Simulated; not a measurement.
# W3Al6, LDA with spin-orbit coupling: a self-consistent calculation at fixed positions

Program: an electronic-structure code (development build), plane waves with its own PAW datasets. The cell matches entry 1528542 of the Crystallography Open Database, at 1.039 times its volume per atom.

## Input

Lengths are in Å, energies in eV and positions fractional. Keys for the starting density, mixing and convergence are left out.

```yaml
crystal:
  lattice:
    - [4.803233, 0.0, 0.0]
    - [-2.401616, 4.159726, 0.0]
    - [0.0, 0.0, 6.690716]
  atoms:
    - { symbol: W, position: [0.5, 0.5, 0.1667] }
    - { symbol: W, position: [0.0, 0.5, 0.83337] }
    - { symbol: W, position: [0.5, 0.0, 0.50003] }
    - { symbol: Al, position: [0.8382, 0.1618, 0.1667] }
    - { symbol: Al, position: [0.6764, 0.8382, 0.83337] }
    - { symbol: Al, position: [0.8382, 0.6764, 0.50003] }
    - { symbol: Al, position: [0.1618, 0.8382, 0.1667] }
    - { symbol: Al, position: [0.3236, 0.1618, 0.83337] }
    - { symbol: Al, position: [0.1618, 0.3236, 0.50003] }
kpoints:
  mp_grid: { grid: [4, 4, 3], shift: [0.0, 0.0, 0.0] }
magnetization:
  noncollinear: true
  spin_orbit: true
scf:
  occupations: { method: methfessel_paxton, width: 0.1003 }
hamiltonian:
  pseudopotentials: { kind: paw_fr }
  xc: lda
basis:
  ecutwfc: 420
```

## Result

- Free energy: -33537.9620 eV per cell, -3726.4402 eV per atom (its zero depends on the PAW datasets)
- Energy extrapolated to zero smearing: -33537.9610 eV per cell
- Valence electrons: 60
- k-points at the start of the run: 8
- Spin: spinor wavefunctions, with every site's spin moment under 0.01 μB

Electrons near each atom are the smooth valence density's integral over a sphere (radii in Å: W 1.40, Al 1.40). The spheres may overlap, only waves up to 11 Å⁻¹ are summed, and the values aren't ionic charges.

| Atom | Electrons |
|---|---|
| W 1 | 12.55 |
| W 2 | 12.55 |
| W 3 | 12.55 |
| Al 4 | 2.57 |
| Al 5 | 2.57 |
| Al 6 | 2.57 |
| Al 7 | 2.57 |
| Al 8 | 2.57 |
| Al 9 | 2.57 |

Long-wave Fourier components of the smooth valence density, as its integral over the cell times exp(-iG·r), in electrons:

| h k l | d, Å | Re | Im |
|---|---|---|---|
| 0 1 0 | 4.160 | -8.29 | 0.00 |
| 1 0 0 | 4.160 | -8.29 | 0.00 |
| 1 -1 0 | 4.160 | -8.29 | 0.00 |
| 0 1 1 | 3.533 | -15.6 | 0.00 |
| 0 1 -1 | 3.533 | -15.6 | 0.00 |
| 1 0 1 | 3.533 | 7.80 | 13.5 |
| 1 0 -1 | 3.533 | 7.80 | -13.5 |
| 1 -1 1 | 3.533 | 7.79 | -13.5 |
| 1 -1 -1 | 3.533 | 7.79 | 13.5 |
| 0 1 2 | 2.607 | 11.7 | 0.00 |
| 0 1 -2 | 2.607 | 11.7 | 0.00 |
| 1 0 2 | 2.607 | -5.86 | 10.2 |
| 1 0 -2 | 2.607 | -5.86 | -10.2 |
| 1 -1 2 | 2.607 | -5.87 | -10.2 |

This state isn't known to be the ground state.
